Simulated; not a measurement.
# Cs2I5BrV2, r2SCAN with spin-orbit coupling: a self-consistent calculation at fixed positions

Program: an electronic-structure code (development build), plane waves with its own PAW datasets. The cell is a crystal's, with a point defect. It was generated, and needn't be a real material.

## Input

Lengths are in Å, energies in eV and positions fractional. Keys for the starting density, mixing and convergence are left out.

```yaml
crystal:
  lattice:
    - [4.022128, 6.817055, -0.245304]
    - [-3.971045, 6.787563, -0.189898]
    - [-0.046199, -0.20951, 6.867776]
  atoms:
    - { symbol: Cs, position: [0.317188, 0.314419, 0.213789] }
    - { symbol: Cs, position: [0.639408, 0.623335, 0.769391] }
    - { symbol: I, position: [0.110749, 0.694511, 0.730197] }
    - { symbol: I, position: [0.332973, 0.818162, 0.271647] }
    - { symbol: Br, position: [0.116438, 0.197631, 0.756278] }
    - { symbol: I, position: [0.837535, 0.343987, 0.286275] }
    - { symbol: I, position: [0.742536, 0.110455, 0.704666] }
    - { symbol: I, position: [0.809043, 0.872511, 0.244952] }
    - { symbol: V, position: [0.981434, 0.045699, 0.980092] }
    - { symbol: V, position: [0.019209, 0.947554, 0.519213] }
kpoints:
  mp_grid: { grid: [3, 3, 3], shift: [0.0, 0.0, 0.0] }
magnetization:
  noncollinear: true
  spin_orbit: true
scf:
  occupations: { method: fermi_dirac }
hamiltonian:
  pseudopotentials: { kind: paw_fr }
  xc: r2scan
basis:
  ecutwfc: 500
```

## Result

- Free energy: -57554.3431 eV per cell, -5755.4343 eV per atom (its zero depends on the PAW datasets)
- Energy extrapolated to zero smearing: -57554.1527 eV per cell
- Valence electrons: 136
- k-points at the start of the run: 14
- Spin: spinor wavefunctions, with every site's spin moment under 0.01 μB

Electrons near each atom are the smooth valence density's integral over a sphere (radii in Å: Cs 1.40, I 1.40, Br 1.40, V 1.40). The spheres may overlap, only waves up to 11 Å⁻¹ are summed, and the values aren't ionic charges.

| Atom | Electrons |
|---|---|
| Cs 1 | 6.67 |
| Cs 2 | 6.68 |
| I 3 | 15.31 |
| I 4 | 15.15 |
| Br 5 | 6.14 |
| I 6 | 15.15 |
| I 7 | 15.39 |
| I 8 | 15.17 |
| V 9 | 11.94 |
| V 10 | 12.49 |

Long-wave Fourier components of the smooth valence density, as its integral over the cell times exp(-iG·r), in electrons:

| h k l | d, Å | Re | Im |
|---|---|---|---|
| 1 0 0 | 6.909 | 37.2 | 14.4 |
| 0 1 0 | 6.868 | 31.4 | 9.97 |
| 0 0 1 | 6.857 | -8.52 | -6.55 |
| 1 1 0 | 6.792 | 38.5 | 7.12 |
| 1 1 -1 | 4.984 | 13.4 | -12.7 |
| 1 0 -1 | 4.976 | -4.51 | -11.4 |
| 0 1 -1 | 4.902 | -4.49 | -5.38 |
| 0 1 1 | 4.805 | 0.65 | -5.17 |
| 1 0 1 | 4.765 | -0.34 | 8.03 |
| 1 1 1 | 4.682 | -25.9 | 4.69 |
| 1 -1 0 | 3.996 | -1.71 | 9.53 |
| 2 1 0 | 3.951 | 11.8 | 12.5 |
| 1 2 0 | 3.928 | 8.50 | 16.8 |
| 2 1 -1 | 3.518 | 15.7 | -13.9 |

A later search on this cell and these settings reached a state 337 meV per atom lower, so the state above isn't the ground state.
